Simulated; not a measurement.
# Cu8Y4, a composed functional: a self-consistent calculation at fixed positions

Program: an electronic-structure code (development build), plane waves with its own PAW datasets. The cell is a slab in vacuum. It was generated, and needn't be a real material.

## Input

Lengths are in Å, energies in eV and positions fractional. Keys for the starting density, mixing and convergence are left out.

```yaml
crystal:
  lattice:
    - [5.318036, 0.0, 0.0]
    - [0.021658, 5.248457, 0.0]
    - [0.0, 0.0, 23.85180539]
  atoms:
    - { symbol: Cu, position: [0.495326, 0.813734, 0.40447744] }
    - { symbol: Cu, position: [0.023863, 0.302406, 0.55067039] }
    - { symbol: Cu, position: [0.609305, 0.014821, 0.47465514] }
    - { symbol: Cu, position: [0.174939, 0.470858, 0.64363285] }
    - { symbol: Cu, position: [0.234273, 0.074068, 0.47674506] }
    - { symbol: Cu, position: [0.741881, 0.560542, 0.63986105] }
    - { symbol: Cu, position: [0.410745, 0.298886, 0.39555437] }
    - { symbol: Cu, position: [0.981442, 0.817751, 0.55347076] }
    - { symbol: "Y", position: [0.946798, 0.054801, 0.35636715] }
    - { symbol: "Y", position: [0.44328, 0.597351, 0.52580538] }
    - { symbol: "Y", position: [0.980746, 0.57672, 0.43607204] }
    - { symbol: "Y", position: [0.50373, 0.086707, 0.59444825] }
kpoints:
  mp_grid: { grid: [4, 4, 1], shift: [0.0, 0.5, 0.0] }
magnetization:
  spin_polarized: false
scf:
  occupations: { method: fermi_dirac, width: 0.0759 }
  lower_state_search: "off"
hamiltonian:
  pseudopotentials: { kind: paw }
  xc: { exchange: slater, correlation: lda }
efield:
  axis: 3
  dipole_correction: true
  amplitude: -0.158
basis:
  ecutwfc: 420
```

## Result

- Free energy: -67420.9301 eV per cell, -5618.4108 eV per atom (its zero depends on the PAW datasets)
- Energy extrapolated to zero smearing: -67420.8234 eV per cell
- Valence electrons: 196
- k-points at the start of the run: 8
- Spin: not polarised

Electrons near each atom are the smooth valence density's integral over a sphere (radii in Å: Cu 1.40, Y 1.40). The spheres may overlap, only waves up to 11 Å⁻¹ are summed, and the values aren't ionic charges.

| Atom | Electrons |
|---|---|
| Cu 1 | 18.76 |
| Cu 2 | 18.56 |
| Cu 3 | 19.21 |
| Cu 4 | 18.30 |
| Cu 5 | 19.02 |
| Cu 6 | 18.28 |
| Cu 7 | 18.46 |
| Cu 8 | 18.44 |
| Y 9 | 8.77 |
| Y 10 | 9.00 |
| Y 11 | 8.93 |
| Y 12 | 8.87 |

Long-wave Fourier components of the smooth valence density, as its integral over the cell times exp(-iG·r), in electrons:

| h k l | d, Å | Re | Im |
|---|---|---|---|
| 0 0 1 | 23.852 | -164 | 8.72 |
| 0 0 2 | 11.926 | 87.4 | -7.85 |
| 0 0 3 | 7.951 | -10.6 | -3.17 |
| 0 0 4 | 5.963 | -30.0 | 14.6 |
| 1 0 0 | 5.318 | -2.50 | -13.8 |
| 0 1 0 | 5.248 | 3.13 | -5.65 |
| 1 0 1 | 5.191 | -2.21 | 35.3 |
| 1 0 -1 | 5.191 | 7.66 | -9.06 |
| 0 1 1 | 5.126 | -15.4 | -26.0 |
| 0 1 -1 | 5.126 | -7.54 | 35.4 |
| 1 0 2 | 4.857 | 6.82 | -49.3 |
| 1 0 -2 | 4.857 | -10.2 | 27.2 |
| 0 1 2 | 4.804 | 34.3 | 36.7 |
| 0 1 -2 | 4.804 | 25.1 | -42.1 |

This state isn't known to be the ground state.
